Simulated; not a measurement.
# BiN2Th2, B3LYP5: a self-consistent calculation at fixed positions

Program: an electronic-structure code (development build), plane waves with its own PAW datasets. The cell is strained, with displaced atoms. It was generated, and needn't be a real material.

## Input

Lengths are in Å, energies in eV and positions fractional. Keys for the starting density, mixing and convergence are left out.

```yaml
crystal:
  lattice:
    - [-0.024717, 4.115885, 0.054104]
    - [4.104888, -0.024717, 0.006828]
    - [2.028674, 1.955168, -6.842813]
  atoms:
    - { symbol: Bi, position: [0.019048, 0.996793, 0.992626] }
    - { symbol: "N", position: [0.240707, 0.746479, 0.495638] }
    - { symbol: "N", position: [0.780074, 0.237552, 0.497845] }
    - { symbol: Th, position: [0.351511, 0.324532, 0.308324] }
    - { symbol: Th, position: [0.687462, 0.647386, 0.690595] }
kpoints:
  mp_grid: { grid: [3, 3, 2], shift: [0, 0, 0] }
magnetization:
  spin_polarized: false
scf:
  occupations: { method: fermi_dirac }
hamiltonian:
  pseudopotentials: { kind: paw }
  xc: b3lyp5
basis:
  ecutwfc: 420
```

## Result

The hybrid ran on the mesh above. Its free energy and density were then corrected to a 5×5×3 mesh, by adding the change that a BLYP run showed between the two meshes.

- Free energy: -39653.0767 eV per cell, -7930.6153 eV per atom (its zero depends on the PAW datasets)
- Valence electrons: 49
- k-points at the start of the run: 10
- Spin: not polarised

Electrons near each atom are the smooth valence density's integral over a sphere (radii in Å: Bi 1.40, N 1.02, Th 1.40). The spheres may overlap, only waves up to 11 Å⁻¹ are summed, and the values aren't ionic charges.

| Atom | Electrons |
|---|---|
| Bi 1 | 12.99 |
| N 2 | 4.93 |
| N 3 | 4.91 |
| Th 4 | 8.53 |
| Th 5 | 8.53 |

Long-wave Fourier components of the smooth valence density, as the integral over the cell of the density times exp(-iG·r), in electrons:

| h k l | d, Å | Re | Im |
|---|---|---|---|
| 0 0 1 | 6.872 | -3.37 | 0.39 |
| 1 0 0 | 3.970 | 5.41 | -0.57 |
| 0 1 0 | 3.937 | 4.28 | -0.33 |
| 0 1 1 | 3.929 | 2.98 | 0.01 |
| 1 0 1 | 3.913 | 1.65 | 0.19 |
| 0 0 2 | 3.436 | 9.74 | 1.12 |
| 1 0 -1 | 3.102 | 15.3 | -2.30 |
| 0 1 -1 | 3.062 | 15.7 | 0.44 |
| 0 1 2 | 3.052 | 15.7 | 1.64 |
| 1 0 2 | 3.022 | 16.3 | -1.09 |
| 1 -1 0 | 2.924 | 7.85 | -1.81 |
| 1 1 1 | 2.889 | 7.68 | -0.66 |
| 1 -1 -1 | 2.706 | 10.8 | -1.63 |
| 1 1 0 | 2.683 | 10.4 | -0.68 |

This state isn't known to be the ground state.
